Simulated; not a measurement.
# As2I6, a composed functional: a self-consistent calculation at fixed positions

Program: an electronic-structure code (development build), plane waves with its own PAW datasets. The cell matches entry 9008097 of the Crystallography Open Database, at 0.995 times its volume per atom.

## Input

Lengths are in Å, energies in eV and positions fractional. Keys for the starting density, mixing and convergence are left out.

```yaml
crystal:
  lattice:
    - [3.597429, 2.07697623, 7.13230226]
    - [-3.597429, 2.07697623, 7.13230226]
    - [0.0, -4.15395246, 7.13230226]
  atoms:
    - { symbol: As, position: [0.1985, 0.1985, 0.1985] }
    - { symbol: As, position: [0.8015, 0.8015, 0.8015] }
    - { symbol: I, position: [0.4307, 0.067, 0.7489] }
    - { symbol: I, position: [0.7489, 0.4307, 0.067] }
    - { symbol: I, position: [0.067, 0.7489, 0.4307] }
    - { symbol: I, position: [0.5693, 0.933, 0.2511] }
    - { symbol: I, position: [0.2511, 0.5693, 0.933] }
    - { symbol: I, position: [0.933, 0.2511, 0.5693] }
kpoints:
  mp_grid: { grid: [3, 3, 3], shift: [0.5, 0.5, 0.5] }
magnetization:
  spin_polarized: false
scf:
  occupations: { method: methfessel_paxton, width: 0.2367 }
  lower_state_search: "off"
hamiltonian:
  pseudopotentials: { kind: paw }
  xc: { exchange: { rpbe: 0.35, pbe: 0.65 }, correlation: pbe }
basis:
  ecutwfc: 420
```

## Result

- Free energy: -54814.1905 eV per cell, -6851.7738 eV per atom (its zero depends on the PAW datasets)
- Energy extrapolated to zero smearing: -54814.1905 eV per cell
- Valence electrons: 132
- k-points at the start of the run: 6
- Spin: not polarised

Electrons near each atom are the smooth valence density's integral over a sphere (radii in Å: As 1.40, I 1.40). The spheres may overlap, only waves up to 11 Å⁻¹ are summed, and the values aren't ionic charges.

| Atom | Electrons |
|---|---|
| As 1 | 13.90 |
| As 2 | 13.90 |
| I 3 | 15.09 |
| I 4 | 15.09 |
| I 5 | 15.09 |
| I 6 | 15.09 |
| I 7 | 15.09 |
| I 8 | 15.09 |

Long-wave Fourier components of the smooth valence density, as its integral over the cell times exp(-iG·r), in electrons:

| h k l | d, Å | Re | Im |
|---|---|---|---|
| 1 1 1 | 7.132 | -20.6 | 0.00 |
| 0 0 1 | 5.982 | 8.32 | 0.00 |
| 0 1 0 | 5.982 | 8.32 | 0.00 |
| 1 0 0 | 5.982 | 8.32 | 0.00 |
| 1 1 0 | 5.384 | -25.2 | 0.00 |
| 0 1 1 | 5.384 | -25.2 | 0.00 |
| 1 0 1 | 5.384 | -25.2 | 0.00 |
| 1 1 2 | 4.059 | 10.6 | 0.00 |
| 1 2 1 | 4.059 | 10.6 | 0.00 |
| 2 1 1 | 4.059 | 10.6 | 0.00 |
| 0 1 -1 | 3.597 | -12.4 | 0.00 |
| 1 0 -1 | 3.597 | -12.4 | 0.00 |
| 1 -1 0 | 3.597 | -12.4 | 0.00 |
| 2 2 2 | 3.566 | -61.0 | 0.00 |

This state isn't known to be the ground state.
